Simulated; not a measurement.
# CdInCo2, r2SCAN: a self-consistent calculation at fixed positions

Program: an electronic-structure code (development build), plane waves with its own PAW datasets. The cell is a known structure type with other elements put in, then strained and with its atoms displaced. It was generated, and needn't be a real material.

## Input

Lengths are in Å, energies in eV and positions fractional. Keys for the starting density, mixing and convergence are left out.

```yaml
crystal:
  lattice:
    - [0.007176, 3.224942, 3.087255]
    - [2.99957, 0.092121, 3.00231]
    - [3.146276, 3.286703, -0.054585]
  atoms:
    - { symbol: Cd, position: [0.949571, 0.992781, 0.049295] }
    - { symbol: In, position: [0.526835, 0.503509, 0.458486] }
    - { symbol: Co, position: [0.167152, 0.269283, 0.300085] }
    - { symbol: Co, position: [0.731, 0.756038, 0.755585] }
kpoints:
  mp_grid: { grid: [5, 5, 5], shift: [0.5, 0.5, 0.0] }
magnetization:
  spin_polarized: false
scf:
  occupations: { method: cold, width: 0.0304 }
  lower_state_search: "off"
hamiltonian:
  pseudopotentials: { kind: paw }
  xc: r2scan
basis:
  ecutwfc: 500
```

## Result

- Free energy: -24140.7650 eV per cell, -6035.1913 eV per atom (its zero depends on the PAW datasets)
- Energy extrapolated to zero smearing: -24140.7652 eV per cell
- Valence electrons: 67
- k-points at the start of the run: 63
- Spin: not polarised

Electrons near each atom are the smooth valence density's integral over a sphere (radii in Å: Cd 1.40, In 1.40, Co 1.39). The spheres may overlap, only waves up to 11 Å⁻¹ are summed, and the values aren't ionic charges.

| Atom | Electrons |
|---|---|
| Cd 1 | 19.04 |
| In 2 | 11.80 |
| Co 3 | 16.71 |
| Co 4 | 16.60 |

Long-wave Fourier components of the smooth valence density, as its integral over the cell times exp(-iG·r), in electrons:

| h k l | d, Å | Re | Im |
|---|---|---|---|
| 0 0 1 | 3.699 | 2.05 | -6.24 |
| 1 1 1 | 3.608 | 5.73 | 0.15 |
| 1 0 0 | 3.604 | 10.9 | 7.87 |
| 0 1 0 | 3.471 | 5.06 | 0.94 |
| 1 0 1 | 3.207 | -3.80 | -2.96 |
| 1 1 0 | 3.070 | -4.18 | -2.66 |
| 0 1 1 | 3.064 | -3.64 | 4.62 |
| 1 1 2 | 2.272 | 36.6 | -3.18 |
| 2 1 1 | 2.230 | 34.1 | 10.9 |
| 1 0 -1 | 2.220 | 30.6 | 13.2 |
| 0 1 -1 | 2.205 | 35.4 | 4.04 |
| 1 -1 0 | 2.163 | 33.2 | 9.66 |
| 1 2 1 | 2.121 | 35.1 | 0.93 |
| 1 0 2 | 1.947 | 5.72 | -4.25 |

This state isn't known to be the ground state.
